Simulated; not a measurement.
# Sn4Cu4Pr3, PBE: a self-consistent calculation at fixed positions

Program: an electronic-structure code (development build), plane waves with its own PAW datasets. The cell is a known structure type with other elements put in, then strained and with its atoms displaced. It was generated, and needn't be a real material.

## Input

Lengths are in Å, energies in eV and positions fractional. Keys for the starting density, mixing and convergence are left out.

```yaml
crystal:
  lattice:
    - [-0.019795, 0.016805, 4.526364]
    - [-0.017683, -7.046437, -0.026091]
    - [7.526479, 3.533574, -2.282738]
  atoms:
    - { symbol: Sn, position: [0.517587, 0.807507, 0.009521] }
    - { symbol: Sn, position: [0.465507, 0.176667, 0.982327] }
    - { symbol: Cu, position: [0.290283, 0.131055, 0.647632] }
    - { symbol: Cu, position: [0.65638, 0.850859, 0.342853] }
    - { symbol: Cu, position: [0.340209, 0.520919, 0.636595] }
    - { symbol: Cu, position: [0.696299, 0.481651, 0.348326] }
    - { symbol: Pr, position: [0.962273, 0.481906, 0.992545] }
    - { symbol: Pr, position: [0.111077, 0.14596, 0.263037] }
    - { symbol: Pr, position: [0.891081, 0.907727, 0.775295] }
    - { symbol: Sn, position: [0.19859, 0.717296, 0.419809] }
    - { symbol: Sn, position: [0.816545, 0.312843, 0.600475] }
kpoints:
  mp_grid: { grid: [4, 3, 3], shift: [0.0, 0.5, 0.5] }
magnetization:
  spin_polarized: false
scf:
  occupations: { method: fermi_dirac }
  lower_state_search: "off"
hamiltonian:
  pseudopotentials: { kind: paw }
  xc: pbe
basis:
  ecutwfc: 420
```

## Result

- Free energy: -71403.6009 eV per cell, -6491.2364 eV per atom (its zero depends on the PAW datasets)
- Energy extrapolated to zero smearing: -71402.9039 eV per cell
- Valence electrons: 171
- k-points at the start of the run: 19
- Spin: not polarised

Electrons near each atom are the smooth valence density's integral over a sphere (radii in Å: Sn 1.40, Cu 1.40, Pr 1.40). The spheres may overlap, only waves up to 11 Å⁻¹ are summed, and the values aren't ionic charges.

| Atom | Electrons |
|---|---|
| Sn 1 | 12.49 |
| Sn 2 | 12.59 |
| Cu 3 | 18.52 |
| Cu 4 | 18.48 |
| Cu 5 | 18.48 |
| Cu 6 | 18.48 |
| Pr 7 | 10.49 |
| Pr 8 | 10.43 |
| Pr 9 | 10.46 |
| Sn 10 | 12.43 |
| Sn 11 | 12.44 |

Long-wave Fourier components of the smooth valence density, as its integral over the cell times exp(-iG·r), in electrons:

| h k l | d, Å | Re | Im |
|---|---|---|---|
| 0 0 1 | 7.508 | -27.3 | 0.75 |
| 0 1 -1 | 6.391 | -4.51 | -3.39 |
| 0 1 0 | 6.366 | -5.38 | -1.04 |
| 1 0 -1 | 4.344 | -28.7 | 2.35 |
| 1 0 0 | 4.323 | -19.8 | -0.16 |
| 0 1 -2 | 4.090 | 21.8 | -0.92 |
| 0 1 1 | 4.071 | 32.7 | 1.38 |
| 1 -1 0 | 3.821 | 7.30 | 1.03 |
| 1 1 -1 | 3.795 | -0.15 | -1.90 |
| 0 0 2 | 3.754 | 2.08 | 2.81 |
| 0 2 -1 | 3.523 | -21.4 | -5.38 |
| 1 -1 -1 | 3.412 | -10.5 | -3.72 |
| 1 1 -2 | 3.401 | -8.81 | 6.89 |
| 1 -1 1 | 3.399 | -7.92 | 2.39 |

This state isn't known to be the ground state.
